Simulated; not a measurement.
# K2MnSe2O6, r2SCAN: a self-consistent calculation at fixed positions

Program: an electronic-structure code (development build), plane waves with its own PAW datasets. The cell matches entry 2001032 of the Crystallography Open Database, at 1.016 times its volume per atom.

## Input

Lengths are in Å, energies in eV and positions fractional. Keys for the starting density, mixing and convergence are left out.

```yaml
crystal:
  lattice:
    - [2.822705, 4.889065, 0.0]
    - [-2.822705, 4.889065, 0.0]
    - [0.0, -3.259377, 6.256028]
  atoms:
    - { symbol: K, position: [0.19504, 0.19504, 0.58512] }
    - { symbol: K, position: [0.80496, 0.80496, 0.41488] }
    - { symbol: Mn, position: [0.0, 0.0, 0.0] }
    - { symbol: Se, position: [0.62803, 0.62803, 0.88409] }
    - { symbol: Se, position: [0.37197, 0.37197, 0.11591] }
    - { symbol: O, position: [0.74849, 0.27419, 0.77117] }
    - { symbol: O, position: [0.74849, 0.74849, 0.77117] }
    - { symbol: O, position: [0.27419, 0.74849, 0.77117] }
    - { symbol: O, position: [0.25151, 0.72581, 0.22883] }
    - { symbol: O, position: [0.72581, 0.25151, 0.22883] }
    - { symbol: O, position: [0.25151, 0.25151, 0.22883] }
kpoints:
  mp_grid: { grid: [4, 4, 3], shift: [0.0, 0.0, 0.5] }
magnetization:
  spin_polarized: false
scf:
  occupations: { method: fermi_dirac, width: 0.0421 }
  lower_state_search: "off"
hamiltonian:
  pseudopotentials: { kind: paw }
  xc: r2scan
basis:
  ecutwfc: 500
```

## Result

- Free energy: -21354.0694 eV per cell, -1941.2790 eV per atom (its zero depends on the PAW datasets)
- Energy extrapolated to zero smearing: -21354.0281 eV per cell
- Valence electrons: 101
- k-points at the start of the run: 17
- Spin: not polarised

Electrons near each atom are the smooth valence density's integral over a sphere (radii in Å: K 1.40, Mn 1.40, Se 1.40, O 0.95). The spheres may overlap, only waves up to 11 Å⁻¹ are summed, and the values aren't ionic charges.

| Atom | Electrons |
|---|---|
| K 1 | 7.84 |
| K 2 | 7.84 |
| Mn 3 | 14.05 |
| Se 4 | 16.86 |
| Se 5 | 16.86 |
| O 6 | 5.76 |
| O 7 | 5.76 |
| O 8 | 5.76 |
| O 9 | 5.76 |
| O 10 | 5.76 |
| O 11 | 5.76 |

Long-wave Fourier components of the smooth valence density, as its integral over the cell times exp(-iG·r), in electrons:

| h k l | d, Å | Re | Im |
|---|---|---|---|
| 0 0 1 | 6.256 | 26.2 | 0.00 |
| 1 1 -1 | 4.731 | -2.84 | 0.00 |
| 0 1 0 | 4.731 | -2.84 | 0.00 |
| 1 0 0 | 4.731 | -2.84 | 0.00 |
| 1 1 0 | 4.336 | 11.5 | 0.00 |
| 0 1 -1 | 4.336 | 11.5 | 0.00 |
| 1 0 -1 | 4.336 | 11.5 | 0.00 |
| 0 1 1 | 3.385 | -19.3 | 0.00 |
| 1 0 1 | 3.385 | -19.3 | 0.00 |
| 1 1 -2 | 3.385 | -19.3 | 0.00 |
| 0 0 2 | 3.128 | -8.34 | 0.00 |
| 0 1 -2 | 2.977 | 37.2 | 0.00 |
| 1 0 -2 | 2.977 | 37.2 | 0.00 |
| 1 1 1 | 2.977 | 37.2 | 0.00 |

This state isn't known to be the ground state.
